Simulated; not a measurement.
# SnC, a composed functional: a self-consistent calculation at fixed positions

Program: an electronic-structure code (development build), plane waves with its own PAW datasets. The cell is a known structure type with other elements put in, at an estimated volume. It was generated, and needn't be a real material.

## Input

Lengths are in Å, energies in eV and positions fractional. Keys for the starting density, mixing and convergence are left out.

```yaml
crystal:
  lattice:
    - [3.831517, 0.0, 0.0]
    - [0.0, 3.831517, 0.0]
    - [0.0, 0.0, 3.831517]
  atoms:
    - { symbol: Sn, position: [0.0, 0.0, 0.0] }
    - { symbol: C, position: [0.5, 0.5, 0.5] }
kpoints:
  mp_grid: { grid: [3, 3, 3], shift: [0, 0, 0] }
magnetization:
  spin_polarized: false
scf:
  occupations: { method: fermi_dirac, width: 0.0381 }
hamiltonian:
  pseudopotentials: { kind: paw }
  xc:
    exchange: pbe
    correlation: pbe
    exx: { coeff: 0.287, omega: 0.32 }
basis:
  ecutwfc: 420
```

## Result

The hybrid ran on the mesh above. Its free energy and density were then corrected to a 5×5×5 mesh, by adding the change that a PBE run showed between the two meshes.

- Free energy: -6272.7210 eV per cell, -3136.3605 eV per atom (its zero depends on the PAW datasets)
- Valence electrons: 18
- k-points at the start of the run: 4
- Spin: not polarised

Electrons near each atom are the smooth valence density's integral over a sphere (radii in Å: Sn 1.40, C 1.06). The spheres may overlap, only waves up to 11 Å⁻¹ are summed, and the values aren't ionic charges.

| Atom | Electrons |
|---|---|
| Sn 1 | 11.81 |
| C 2 | 2.92 |

Long-wave Fourier components of the smooth valence density, as its integral over the cell times exp(-iG·r), in electrons:

| h k l | d, Å | Re | Im |
|---|---|---|---|
| 0 0 1 | 3.832 | 6.84 | 0.00 |
| 0 1 0 | 3.832 | 6.84 | 0.00 |
| 1 0 0 | 3.832 | 6.84 | 0.00 |
| 0 1 1 | 2.709 | 9.18 | 0.00 |
| 0 1 -1 | 2.709 | 9.18 | 0.00 |
| 1 0 1 | 2.709 | 9.18 | 0.00 |
| 1 0 -1 | 2.709 | 9.18 | 0.00 |
| 1 1 0 | 2.709 | 9.18 | 0.00 |
| 1 -1 0 | 2.709 | 9.18 | 0.00 |
| 1 1 1 | 2.212 | 4.79 | 0.00 |
| 1 1 -1 | 2.212 | 4.79 | 0.00 |
| 1 -1 1 | 2.212 | 4.79 | 0.00 |
| 1 -1 -1 | 2.212 | 4.79 | 0.00 |
| 0 0 2 | 1.916 | 5.87 | 0.00 |

This state isn't known to be the ground state.
